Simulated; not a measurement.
# SbBr, a composed functional: a self-consistent calculation at fixed positions

Program: an electronic-structure code (development build), plane waves with its own PAW datasets. The cell is a known structure type with other elements put in, then strained and with its atoms displaced. It was generated, and needn't be a real material.

## Input

Lengths are in Å, energies in eV and positions fractional. Keys for the starting density, mixing and convergence are left out.

```yaml
crystal:
  lattice:
    - [4.183164, 0.035008, 0.031504]
    - [0.035008, 4.428453, -0.048995]
    - [0.031504, -0.048995, 4.458231]
  atoms:
    - { symbol: Sb, position: [0.985314, 0.992137, 0.989178] }
    - { symbol: Br, position: [0.505201, 0.497067, 0.505518] }
kpoints:
  mp_grid: { grid: [4, 4, 4], shift: [0.0, 0.0, 0.0] }
magnetization:
  spin_polarized: false
scf:
  occupations: { method: cold, width: 0.0171 }
  lower_state_search: "off"
hamiltonian:
  pseudopotentials: { kind: paw }
  xc: { exchange: r2scan, correlation: pbe }
basis:
  ecutwfc: 500
```

## Result

- Free energy: -9289.1018 eV per cell, -4644.5509 eV per atom (its zero depends on the PAW datasets)
- Energy extrapolated to zero smearing: -9289.1018 eV per cell
- Valence electrons: 22
- k-points at the start of the run: 36
- Spin: not polarised

Electrons near each atom are the smooth valence density's integral over a sphere (radii in Å: Sb 1.40, Br 1.40). The spheres may overlap, only waves up to 11 Å⁻¹ are summed, and the values aren't ionic charges.

| Atom | Electrons |
|---|---|
| Sb 1 | 12.59 |
| Br 2 | 5.91 |

Long-wave Fourier components of the smooth valence density, as its integral over the cell times exp(-iG·r), in electrons:

| h k l | d, Å | Re | Im |
|---|---|---|---|
| 0 0 1 | 4.457 | 6.47 | 0.93 |
| 0 1 0 | 4.427 | 6.46 | 0.47 |
| 1 0 0 | 4.182 | 6.27 | 1.14 |
| 0 1 -1 | 3.176 | 12.2 | 0.00 |
| 0 1 1 | 3.107 | 12.0 | 1.01 |
| 1 0 1 | 3.073 | 11.7 | 1.22 |
| 1 1 0 | 3.066 | 11.7 | 1.20 |
| 1 0 -1 | 3.027 | 11.6 | 0.21 |
| 1 -1 0 | 3.015 | 11.6 | 0.23 |
| 1 1 -1 | 2.531 | 5.66 | 0.52 |
| 1 -1 1 | 2.528 | 5.64 | 0.99 |
| 1 1 1 | 2.521 | 5.53 | 1.66 |
| 1 -1 -1 | 2.468 | 5.68 | -0.16 |
| 0 0 2 | 2.228 | 7.88 | 0.82 |

This state isn't known to be the ground state.
